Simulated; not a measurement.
# La3Ag3Mg3, r2SCAN: a self-consistent calculation at fixed positions

Program: an electronic-structure code (development build), plane waves with its own PAW datasets. The cell is a known structure type with other elements put in, then strained and with its atoms displaced. It was generated, and needn't be a real material.

## Input

Lengths are in Å, energies in eV and positions fractional. Keys for the starting density, mixing and convergence are left out.

```yaml
crystal:
  lattice:
    - [4.035455, 6.574664, -0.04418]
    - [-4.053043, 6.584819, -0.093921]
    - [0.026867, -0.043066, 4.310776]
  atoms:
    - { symbol: La, position: [0.600362, 0.398553, 0.498352] }
    - { symbol: La, position: [0.405078, 0.001148, 0.494845] }
    - { symbol: La, position: [0.991769, 0.601595, 0.503359] }
    - { symbol: Ag, position: [0.330099, 0.334977, 0.007603] }
    - { symbol: Ag, position: [0.667811, 0.674579, 0.000398] }
    - { symbol: Ag, position: [0.995653, 0.996357, 0.509601] }
    - { symbol: Mg, position: [0.246425, 0.751457, 0.009623] }
    - { symbol: Mg, position: [0.750048, 0.002628, 0.997331] }
    - { symbol: Mg, position: [0.000632, 0.247013, 0.00208] }
kpoints:
  mp_grid: { grid: [3, 3, 4], shift: [0.5, 0.0, 0.0] }
magnetization:
  spin_polarized: false
scf:
  occupations: { method: gaussian, width: 0.0166 }
  lower_state_search: "off"
hamiltonian:
  pseudopotentials: { kind: paw }
  xc: r2scan
basis:
  ecutwfc: 500
```

## Result

- Free energy: -47387.3097 eV per cell, -5265.2566 eV per atom (its zero depends on the PAW datasets)
- Energy extrapolated to zero smearing: -47387.3093 eV per cell
- Valence electrons: 120
- k-points at the start of the run: 19
- Spin: not polarised

Electrons near each atom are the smooth valence density's integral over a sphere (radii in Å: La 1.40, Ag 1.40, Mg 1.40). The spheres may overlap, only waves up to 11 Å⁻¹ are summed, and the values aren't ionic charges.

| Atom | Electrons |
|---|---|
| La 1 | 8.16 |
| La 2 | 8.17 |
| La 3 | 8.18 |
| Ag 4 | 18.17 |
| Ag 5 | 18.18 |
| Ag 6 | 18.18 |
| Mg 7 | 8.92 |
| Mg 8 | 8.97 |
| Mg 9 | 8.93 |

Long-wave Fourier components of the smooth valence density, as its integral over the cell times exp(-iG·r), in electrons:

| h k l | d, Å | Re | Im |
|---|---|---|---|
| 0 1 0 | 6.898 | 4.73 | 0.72 |
| 1 0 0 | 6.883 | 4.23 | 1.04 |
| 1 1 0 | 6.579 | 2.68 | 1.48 |
| 0 0 1 | 4.310 | 20.9 | -0.45 |
| 1 -1 0 | 4.044 | 29.3 | 4.13 |
| 1 2 0 | 3.859 | 29.0 | 3.23 |
| 2 1 0 | 3.852 | 29.1 | -3.62 |
| 0 1 -1 | 3.690 | -16.8 | -1.18 |
| 1 0 -1 | 3.653 | -15.8 | -2.29 |
| 1 0 1 | 3.652 | -18.3 | 0.51 |
| 1 1 -1 | 3.639 | -18.1 | -1.06 |
| 0 1 1 | 3.621 | -17.3 | 1.12 |
| 1 1 1 | 3.572 | -17.7 | 0.47 |
| 0 2 0 | 3.449 | -0.74 | 1.06 |

This state isn't known to be the ground state.
